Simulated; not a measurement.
# SeGa2Ho2, a composed functional: a self-consistent calculation at fixed positions

Program: an electronic-structure code (development build), plane waves with its own PAW datasets. The cell is a known structure type with other elements put in, at an estimated volume. It was generated, and needn't be a real material.

## Input

Lengths are in Å, energies in eV and positions fractional. Keys for the starting density, mixing and convergence are left out.

```yaml
crystal:
  lattice:
    - [4.095419, 0.0, 0.0]
    - [-2.04771, 3.546741, 0.0]
    - [0.0, 0.0, 7.247612]
  atoms:
    - { symbol: Se, position: [0.0, 0.0, 0.0], spin: 0.0 }
    - { symbol: Ga, position: [0.3333, 0.6667, 0.62], spin: 0.0 }
    - { symbol: Ga, position: [0.6667, 0.3333, 0.38], spin: 0.0 }
    - { symbol: Ho, position: [0.3333, 0.6667, 0.29], spin: 4.0 }
    - { symbol: Ho, position: [0.6667, 0.3333, 0.71], spin: -4.0 }
kpoints:
  mp_grid: { grid: [3, 3, 2], shift: [0, 0, 0] }
magnetization:
  spin_polarized: true
scf:
  occupations: { method: fermi_dirac }
hamiltonian:
  pseudopotentials: { kind: paw }
  xc:
    exchange: pbe
    correlation: pbe
    exx: [{ coeff: 0.306, omega: 0.518 }, { coeff: 0.084 }]
basis:
  ecutwfc: 420
```

## Result

The hybrid ran on the mesh above. Its free energy and density were then corrected to a 5×5×3 mesh, by adding the change that a PBE run showed between the two meshes.

- Free energy: -35674.3507 eV per cell, -7134.8701 eV per atom (its zero depends on the PAW datasets)
- Valence electrons: 84
- Spin: collinear
- Total spin moment of the cell: about 0.0 μB

Electrons near each atom are the smooth valence density's integral over a sphere (radii in Å: Se 1.40, Ga 1.40, Ho 1.40). The spheres may overlap, only waves up to 11 Å⁻¹ are summed, and the values aren't ionic charges. The spin moments are the program's own, from other spheres that don't overlap.

| Atom | Electrons | Spin moment, μB |
|---|---|---|
| Se 1 | 14.99 | 0.00 |
| Ga 2 | 12.74 | 0.00 |
| Ga 3 | 12.74 | 0.00 |
| Ho 4 | 19.21 | 4.02 |
| Ho 5 | 19.21 | -4.02 |

Long-wave Fourier components of the smooth valence density, as its integral over the cell times exp(-iG·r), in electrons:

| h k l | d, Å | Re | Im |
|---|---|---|---|
| 0 0 1 | 7.248 | -12.3 | 0.00 |
| 0 0 2 | 3.624 | -12.7 | 0.00 |
| 1 0 0 | 3.547 | -12.8 | 0.00 |
| 0 1 0 | 3.547 | -12.8 | 0.00 |
| 1 -1 0 | 3.547 | -12.9 | 0.00 |
| 1 0 1 | 3.186 | 9.48 | 0.00 |
| 1 0 -1 | 3.186 | 33.9 | 0.00 |
| 0 1 1 | 3.186 | 33.9 | 0.00 |
| 0 1 -1 | 3.186 | 9.48 | 0.00 |
| 1 -1 1 | 3.186 | 33.8 | 0.00 |
| 1 -1 -1 | 3.186 | 9.50 | 0.00 |
| 1 0 2 | 2.535 | 15.1 | 0.00 |
| 1 0 -2 | 2.535 | 23.7 | 0.00 |
| 0 1 2 | 2.535 | 23.8 | 0.00 |

This state isn't known to be the ground state. An open f shell has many self-consistent states, and a run often ends in a higher one.
